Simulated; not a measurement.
# Mg2Mn4Pt8, r2SCAN: a self-consistent calculation at fixed positions

Program: an electronic-structure code (development build), plane waves with its own PAW datasets. The cell is a known structure type with other elements put in, at an estimated volume. It was generated, and needn't be a real material.

## Input

Lengths are in Å, energies in eV and positions fractional. Keys for the starting density, mixing and convergence are left out.

```yaml
crystal:
  lattice:
    - [0.0, 6.419687, 0.0]
    - [6.419687, 0.0, 0.0]
    - [3.209844, 3.209844, -5.203455]
  atoms:
    - { symbol: Mg, position: [0.0, 0.0, 0.0] }
    - { symbol: Mg, position: [0.75, 0.25, 0.5] }
    - { symbol: Mn, position: [0.875, 0.625, 0.75] }
    - { symbol: Mn, position: [0.375, 0.625, 0.25] }
    - { symbol: Mn, position: [0.375, 0.625, 0.75] }
    - { symbol: Mn, position: [0.375, 0.125, 0.25] }
    - { symbol: Pt, position: [0.624, 0.377, 0.246] }
    - { symbol: Pt, position: [0.127, 0.38, 0.746] }
    - { symbol: Pt, position: [0.13, 0.377, 0.246] }
    - { symbol: Pt, position: [0.127, 0.874, 0.746] }
    - { symbol: Pt, position: [0.126, 0.873, 0.254] }
    - { symbol: Pt, position: [0.623, 0.376, 0.754] }
    - { symbol: Pt, position: [0.62, 0.873, 0.254] }
    - { symbol: Pt, position: [0.623, 0.87, 0.754] }
kpoints:
  mp_grid: { grid: [4, 4, 4], shift: [0.0, 0.0, 0.5] }
magnetization:
  spin_polarized: false
scf:
  occupations: { method: fermi_dirac }
  lower_state_search: "off"
hamiltonian:
  pseudopotentials: { kind: paw }
  xc: r2scan
basis:
  ecutwfc: 500
```

## Result

- Free energy: -119742.0895 eV per cell, -8553.0064 eV per atom (its zero depends on the PAW datasets)
- Energy extrapolated to zero smearing: -119741.7412 eV per cell
- Valence electrons: 224
- k-points at the start of the run: 11
- Spin: not polarised

Electrons near each atom are the smooth valence density's integral over a sphere (radii in Å: Mg 1.40, Mn 1.40, Pt 1.40). The spheres may overlap, only waves up to 11 Å⁻¹ are summed, and the values aren't ionic charges.

| Atom | Electrons |
|---|---|
| Mg 1 | 11.67 |
| Mg 2 | 11.67 |
| Mn 3 | 15.60 |
| Mn 4 | 15.60 |
| Mn 5 | 15.60 |
| Mn 6 | 15.60 |
| Pt 7 | 17.36 |
| Pt 8 | 17.36 |
| Pt 9 | 17.36 |
| Pt 10 | 17.36 |
| Pt 11 | 17.36 |
| Pt 12 | 17.36 |
| Pt 13 | 17.36 |
| Pt 14 | 17.36 |

Long-wave Fourier components of the smooth valence density, as its integral over the cell times exp(-iG·r), in electrons:

| h k l | d, Å | Re | Im |
|---|---|---|---|
| 0 1 0 | 5.464 | -11.3 | 11.3 |
| 0 1 1 | 5.464 | -11.3 | -11.3 |
| 1 0 0 | 5.464 | -11.3 | -11.3 |
| 1 0 1 | 5.464 | -11.3 | 11.3 |
| 1 1 0 | 3.421 | 15.2 | 0.00 |
| 1 1 2 | 3.421 | 15.2 | 0.00 |
| 1 -1 1 | 3.421 | 15.2 | 0.00 |
| 1 -1 -1 | 3.421 | 15.2 | 0.00 |
| 0 2 1 | 3.210 | 14.8 | 0.00 |
| 2 0 1 | 3.210 | 14.8 | 0.00 |
| 0 1 2 | 3.052 | 21.5 | -21.5 |
| 0 1 -1 | 3.052 | 21.5 | 21.5 |
| 1 0 2 | 3.052 | 21.5 | 21.5 |
| 1 0 -1 | 3.052 | 21.5 | -21.5 |

This state isn't known to be the ground state.
